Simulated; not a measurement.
# ZnPtC6N6, a composed functional: a self-consistent calculation at fixed positions

Program: an electronic-structure code (development build), plane waves with its own PAW datasets. The cell is strained, with displaced atoms. It was generated, and needn't be a real material.

## Input

Lengths are in Å, energies in eV and positions fractional. Keys for the starting density, mixing and convergence are left out.

```yaml
crystal:
  lattice:
    - [0.04657426, 5.45280509, 5.33968142]
    - [5.28516476, 0.0036682, 5.38258748]
    - [5.23478781, 5.44533419, 0.05404516]
  atoms:
    - { symbol: Zn, position: [0.49848115, 0.49854303, 0.48493532] }
    - { symbol: Pt, position: [0.00882298, 0.00088668, 0.97396704] }
    - { symbol: C, position: [0.18680407, 0.21173111, 0.79735331] }
    - { symbol: C, position: [0.79758335, 0.80404954, 0.19088924] }
    - { symbol: C, position: [0.81173305, 0.19311338, 0.18235818] }
    - { symbol: C, position: [0.20940108, 0.79220087, 0.8095795] }
    - { symbol: C, position: [0.20590695, 0.80240271, 0.20693528] }
    - { symbol: C, position: [0.81686155, 0.19358547, 0.80687305] }
    - { symbol: "N", position: [0.29116483, 0.29943832, 0.71506418] }
    - { symbol: "N", position: [0.7037734, 0.70064953, 0.30464543] }
    - { symbol: "N", position: [0.69037983, 0.30346164, 0.30142243] }
    - { symbol: "N", position: [0.29810813, 0.7033384, 0.70207252] }
    - { symbol: "N", position: [0.29933404, 0.68742079, 0.29673346] }
    - { symbol: "N", position: [0.70829244, 0.31166015, 0.68706641] }
kpoints:
  mp_grid: { grid: [3, 3, 3], shift: [0.5, 0.0, 0.5] }
magnetization:
  spin_polarized: false
scf:
  occupations: { method: fermi_dirac }
  lower_state_search: "off"
hamiltonian:
  pseudopotentials: { kind: paw }
  xc: { exchange: { rpbe: 0.46, rpw86: 0.54 }, correlation: vwn5 }
basis:
  ecutwfc: 420
```

## Result

- Free energy: -19942.5924 eV per cell, -1424.4709 eV per atom (its zero depends on the PAW datasets)
- Energy extrapolated to zero smearing: -19942.5924 eV per cell
- Valence electrons: 84
- k-points at the start of the run: 14
- Spin: not polarised

Electrons near each atom are the smooth valence density's integral over a sphere (radii in Å: Zn 1.40, Pt 1.40, C 1.06, N 1.02). The spheres may overlap, only waves up to 11 Å⁻¹ are summed, and the values aren't ionic charges.

| Atom | Electrons |
|---|---|
| Zn 1 | 11.38 |
| Pt 2 | 17.39 |
| C 3 | 5.18 |
| C 4 | 5.02 |
| C 5 | 4.45 |
| C 6 | 5.29 |
| C 7 | 5.17 |
| C 8 | 4.40 |
| N 9 | 5.69 |
| N 10 | 5.61 |
| N 11 | 5.26 |
| N 12 | 5.68 |
| N 13 | 5.75 |
| N 14 | 5.10 |

Long-wave Fourier components of the smooth valence density, as its integral over the cell times exp(-iG·r), in electrons:

| h k l | d, Å | Re | Im |
|---|---|---|---|
| 1 1 1 | 6.204 | 4.16 | 0.34 |
| 0 1 0 | 6.199 | 2.12 | -0.04 |
| 1 0 0 | 6.130 | 3.56 | -1.31 |
| 0 0 1 | 6.119 | 3.27 | 1.64 |
| 1 0 1 | 5.447 | 43.9 | 3.17 |
| 1 1 0 | 5.333 | 43.4 | -1.40 |
| 0 1 1 | 5.236 | 43.5 | 2.92 |
| 2 1 1 | 3.815 | 13.3 | 2.27 |
| 0 1 -1 | 3.807 | 14.0 | -2.92 |
| 1 -1 0 | 3.776 | 14.4 | 0.69 |
| 1 1 2 | 3.773 | 13.4 | 4.84 |
| 1 2 1 | 3.771 | 13.4 | 2.40 |
| 1 0 -1 | 3.703 | 13.5 | -4.74 |
| 2 1 2 | 3.273 | 4.03 | 2.13 |

This state isn't known to be the ground state.
